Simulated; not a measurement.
# Cl8Ni4, RPBE: a self-consistent calculation at fixed positions

Program: an electronic-structure code (development build), plane waves with its own PAW datasets. The cell is a known structure type with other elements put in, at an estimated volume. It was generated, and needn't be a real material.

## Input

Lengths are in Å, energies in eV and positions fractional. Keys for the starting density, mixing and convergence are left out.

```yaml
crystal:
  lattice:
    - [7.35908531, 0.0, 0.0]
    - [0.0, 8.69435361, 0.0]
    - [0.0, 0.0, 4.18333688]
  atoms:
    - { symbol: Cl, position: [0.022, 0.845, 0.25] }
    - { symbol: Cl, position: [0.978, 0.155, 0.75] }
    - { symbol: Cl, position: [0.522, 0.655, 0.25] }
    - { symbol: Cl, position: [0.478, 0.345, 0.75] }
    - { symbol: Cl, position: [0.644, 0.075, 0.25] }
    - { symbol: Cl, position: [0.356, 0.925, 0.75] }
    - { symbol: Cl, position: [0.144, 0.425, 0.25] }
    - { symbol: Cl, position: [0.856, 0.575, 0.75] }
    - { symbol: Ni, position: [0.231, 0.074, 0.25], spin: 2.0 }
    - { symbol: Ni, position: [0.769, 0.926, 0.75], spin: 2.0 }
    - { symbol: Ni, position: [0.731, 0.426, 0.25], spin: -2.0 }
    - { symbol: Ni, position: [0.269, 0.574, 0.75], spin: -2.0 }
kpoints:
  mp_grid: { grid: [3, 2, 4], shift: [0.5, 0.0, 0.5] }
magnetization:
  spin_polarized: true
scf:
  occupations: { method: fermi_dirac }
hamiltonian:
  pseudopotentials: { kind: paw }
  xc: rpbe
basis:
  ecutwfc: 420
```

## Result

- Free energy: -32045.9081 eV per cell, -2670.4923 eV per atom (its zero depends on the PAW datasets)
- Energy extrapolated to zero smearing: -32045.8805 eV per cell
- Valence electrons: 128
- k-points at the start of the run: 8
- Spin: collinear
- Total spin moment of the cell: about 0.0 μB

Electrons near each atom are the smooth valence density's integral over a sphere (radii in Å: Cl 1.28, Ni 1.38). The spheres may overlap, only waves up to 11 Å⁻¹ are summed, and the values aren't ionic charges. The spin moments are the program's own, from other spheres that don't overlap.

| Atom | Electrons | Spin moment, μB |
|---|---|---|
| Cl 1 | 6.13 | 0.20 |
| Cl 2 | 6.13 | 0.20 |
| Cl 3 | 6.13 | -0.20 |
| Cl 4 | 6.13 | -0.20 |
| Cl 5 | 6.14 | 0.16 |
| Cl 6 | 6.14 | 0.16 |
| Cl 7 | 6.14 | -0.16 |
| Cl 8 | 6.14 | -0.16 |
| Ni 9 | 16.67 | 1.50 |
| Ni 10 | 16.67 | 1.50 |
| Ni 11 | 16.67 | -1.50 |
| Ni 12 | 16.67 | -1.50 |

Long-wave Fourier components of the smooth valence density, as its integral over the cell times exp(-iG·r), in electrons:

| h k l | d, Å | Re | Im |
|---|---|---|---|
| 1 1 0 | 5.617 | 7.10 | 0.00 |
| 1 -1 0 | 5.617 | 7.10 | 0.00 |
| 0 2 0 | 4.347 | 41.3 | 0.00 |
| 0 1 1 | 3.770 | -19.4 | 0.00 |
| 0 1 -1 | 3.770 | 19.4 | 0.00 |
| 1 2 0 | 3.743 | -32.6 | 0.00 |
| 1 -2 0 | 3.743 | 32.6 | 0.00 |
| 2 0 0 | 3.679 | -43.5 | 0.00 |
| 2 1 0 | 3.389 | -9.48 | 0.00 |
| 2 -1 0 | 3.389 | 9.48 | 0.00 |
| 1 1 1 | 3.355 | -39.8 | 0.00 |
| 1 1 -1 | 3.355 | 39.8 | 0.00 |
| 1 -1 1 | 3.355 | -39.8 | 0.00 |
| 1 -1 -1 | 3.355 | 39.8 | 0.00 |

This state isn't known to be the ground state.
